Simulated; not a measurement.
# LuZn, a composed functional: a self-consistent calculation at fixed positions

Program: an electronic-structure code (development build), plane waves with its own PAW datasets. The cell is strained, with displaced atoms. It was generated, and needn't be a real material.

## Input

Lengths are in Å, energies in eV and positions fractional. Keys for the starting density, mixing and convergence are left out.

```yaml
crystal:
  lattice:
    - [3.441233, 0.036405, -0.009204]
    - [0.036405, 3.404527, -0.004426]
    - [-0.009204, -0.004426, 3.442805]
  atoms:
    - { symbol: Lu, position: [0.998274, 0.0031, 0.999873] }
    - { symbol: Zn, position: [0.499097, 0.508049, 0.49336] }
kpoints:
  mp_grid: { grid: [3, 3, 3], shift: [0, 0, 0] }
magnetization:
  spin_polarized: false
scf:
  occupations: { method: fermi_dirac }
hamiltonian:
  pseudopotentials: { kind: paw }
  xc:
    exchange: hjs_pbesol
    correlation: pbesol
    exx: { coeff: 0.32, omega: 0.195 }
basis:
  ecutwfc: 420
```

## Result

The hybrid ran on the mesh above. Its free energy and density were then corrected to a 5×5×5 mesh, by adding the change that a PBEsol run showed between the two meshes.

- Free energy: -17946.8744 eV per cell, -8973.4372 eV per atom (its zero depends on the PAW datasets)
- Valence electrons: 37
- k-points at the start of the run: 14
- Spin: not polarised

Electrons near each atom are the smooth valence density's integral over a sphere (radii in Å: Lu 1.40, Zn 1.40). The spheres may overlap, only waves up to 11 Å⁻¹ are summed, and the values aren't ionic charges.

| Atom | Electrons |
|---|---|
| Lu 1 | 22.85 |
| Zn 2 | 11.39 |

Long-wave Fourier components of the smooth valence density, as its integral over the cell times exp(-iG·r), in electrons:

| h k l | d, Å | Re | Im |
|---|---|---|---|
| 0 0 1 | 3.443 | 9.33 | -0.37 |
| 1 0 0 | 3.441 | 9.33 | 0.15 |
| 0 1 0 | 3.404 | 9.28 | 0.10 |
| 1 1 0 | 2.446 | 22.4 | -0.46 |
| 1 0 -1 | 2.440 | 22.3 | -0.12 |
| 1 0 1 | 2.427 | 22.3 | 0.53 |
| 0 1 -1 | 2.424 | 22.2 | -0.98 |
| 0 1 1 | 2.417 | 22.2 | -0.34 |
| 1 -1 0 | 2.394 | 22.0 | 0.86 |
| 1 1 -1 | 1.999 | 6.34 | 0.43 |
| 1 1 1 | 1.989 | 6.27 | -0.08 |
| 1 -1 -1 | 1.968 | 6.18 | 0.28 |
| 1 -1 1 | 1.964 | 6.19 | -0.22 |
| 0 0 2 | 1.721 | 16.2 | 0.49 |

This state isn't known to be the ground state.
